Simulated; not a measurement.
# NaBr6YK2, r2SCAN: a self-consistent calculation at fixed positions

Program: an electronic-structure code (development build), plane waves with its own PAW datasets. The cell is a known structure type with other elements put in, at an estimated volume. It was generated, and needn't be a real material.

## Input

Lengths are in Å, energies in eV and positions fractional. Keys for the starting density, mixing and convergence are left out.

```yaml
crystal:
  lattice:
    - [0.0, 5.555476, 5.555476]
    - [5.555476, 0.0, 5.555476]
    - [5.555476, 5.555476, 0.0]
  atoms:
    - { symbol: Na, position: [0.5, 0.5, 0.5] }
    - { symbol: Br, position: [0.7554, 0.2446, 0.2446] }
    - { symbol: Br, position: [0.2446, 0.7554, 0.2446] }
    - { symbol: Br, position: [0.2446, 0.7554, 0.7554] }
    - { symbol: Br, position: [0.7554, 0.2446, 0.7554] }
    - { symbol: Br, position: [0.2446, 0.2446, 0.7554] }
    - { symbol: Br, position: [0.7554, 0.7554, 0.2446] }
    - { symbol: "Y", position: [0.0, 0.0, 0.0] }
    - { symbol: K, position: [0.25, 0.25, 0.25] }
    - { symbol: K, position: [0.75, 0.75, 0.75] }
kpoints:
  mp_grid: { grid: [3, 3, 3], shift: [0.0, 0.0, 0.0] }
magnetization:
  spin_polarized: false
scf:
  occupations: { method: fermi_dirac }
  lower_state_search: "off"
hamiltonian:
  pseudopotentials: { kind: paw }
  xc: r2scan
basis:
  ecutwfc: 500
```

## Result

- Free energy: -25210.3752 eV per cell, -2521.0375 eV per atom (its zero depends on the PAW datasets)
- Energy extrapolated to zero smearing: -25210.3752 eV per cell
- Valence electrons: 80
- k-points at the start of the run: 4
- Spin: not polarised

Electrons near each atom are the smooth valence density's integral over a sphere (radii in Å: Na 1.40, Br 1.40, Y 1.40, K 1.40). The spheres may overlap, only waves up to 11 Å⁻¹ are summed, and the values aren't ionic charges.

| Atom | Electrons |
|---|---|
| Na 1 | 8.29 |
| Br 2 | 6.16 |
| Br 3 | 6.16 |
| Br 4 | 6.16 |
| Br 5 | 6.16 |
| Br 6 | 6.16 |
| Br 7 | 6.16 |
| Y 8 | 8.85 |
| K 9 | 7.76 |
| K 10 | 7.76 |

Long-wave Fourier components of the smooth valence density, as its integral over the cell times exp(-iG·r), in electrons:

| h k l | d, Å | Re | Im |
|---|---|---|---|
| 0 0 1 | 6.415 | 1.90 | 0.00 |
| 0 1 0 | 6.415 | 1.90 | 0.00 |
| 1 0 0 | 6.415 | 1.90 | 0.00 |
| 1 1 1 | 6.415 | 1.90 | 0.00 |
| 0 1 1 | 5.556 | 13.0 | 0.00 |
| 1 0 1 | 5.556 | 13.0 | 0.00 |
| 1 1 0 | 5.556 | 13.0 | 0.00 |
| 0 1 -1 | 3.928 | 17.6 | 0.00 |
| 1 0 -1 | 3.928 | 17.6 | 0.00 |
| 1 1 2 | 3.928 | 17.6 | 0.00 |
| 1 2 1 | 3.928 | 17.6 | 0.00 |
| 1 -1 0 | 3.928 | 17.6 | 0.00 |
| 2 1 1 | 3.928 | 17.6 | 0.00 |
| 0 1 2 | 3.350 | -1.34 | 0.00 |

This state isn't known to be the ground state.
